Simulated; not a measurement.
# CeB2Cr2C, PBE: a self-consistent calculation at fixed positions

Program: an electronic-structure code (development build), plane waves with its own PAW datasets. The cell is a known structure type with other elements put in, at an estimated volume. It was generated, and needn't be a real material.

## Input

Lengths are in Å, energies in eV and positions fractional. Keys for the starting density, mixing and convergence are left out.

```yaml
crystal:
  lattice:
    - [3.73939, 0.0, 0.0]
    - [0.0, 3.73939, 0.0]
    - [0.0, 0.0, 4.9253]
  atoms:
    - { symbol: Ce, position: [0.0, 0.0, 0.0] }
    - { symbol: B, position: [0.5, 0.5, 0.224] }
    - { symbol: B, position: [0.5, 0.5, 0.776] }
    - { symbol: Cr, position: [0.0, 0.5, 0.5] }
    - { symbol: Cr, position: [0.5, 0.0, 0.5] }
    - { symbol: C, position: [0.0, 0.0, 0.5] }
kpoints:
  mp_grid: { grid: [5, 5, 4], shift: [0.5, 0.5, 0.0] }
magnetization:
  spin_polarized: false
scf:
  occupations: { method: gaussian, width: 0.02 }
  lower_state_search: "off"
hamiltonian:
  pseudopotentials: { kind: paw }
  xc: pbe
basis:
  ecutwfc: 420
```

## Result

- Free energy: -13894.8177 eV per cell, -2315.8029 eV per atom (its zero depends on the PAW datasets)
- Energy extrapolated to zero smearing: -13894.8171 eV per cell
- Valence electrons: 50
- k-points at the start of the run: 18
- Spin: not polarised

Electrons near each atom are the smooth valence density's integral over a sphere (radii in Å: Ce 1.40, B 1.15, Cr 1.40, C 1.06). The spheres may overlap, only waves up to 11 Å⁻¹ are summed, and the values aren't ionic charges.

| Atom | Electrons |
|---|---|
| Ce 1 | 9.51 |
| B 2 | 2.68 |
| B 3 | 2.68 |
| Cr 4 | 14.46 |
| Cr 5 | 14.46 |
| C 6 | 4.33 |

Long-wave Fourier components of the smooth valence density, as its integral over the cell times exp(-iG·r), in electrons:

| h k l | d, Å | Re | Im |
|---|---|---|---|
| 0 0 1 | 4.925 | -18.2 | 0.00 |
| 0 1 0 | 3.739 | 5.53 | 0.00 |
| 1 0 0 | 3.739 | 5.53 | 0.00 |
| 0 1 1 | 2.978 | 1.69 | 0.00 |
| 0 1 -1 | 2.978 | 1.69 | 0.00 |
| 1 0 1 | 2.978 | 1.69 | 0.00 |
| 1 0 -1 | 2.978 | 1.69 | 0.00 |
| 1 1 0 | 2.644 | -9.37 | 0.00 |
| 1 -1 0 | 2.644 | -9.37 | 0.00 |
| 0 0 2 | 2.463 | 19.1 | 0.00 |
| 1 1 1 | 2.330 | 16.4 | 0.00 |
| 1 1 -1 | 2.330 | 16.4 | 0.00 |
| 1 -1 1 | 2.330 | 16.4 | 0.00 |
| 1 -1 -1 | 2.330 | 16.4 | 0.00 |

This state isn't known to be the ground state.
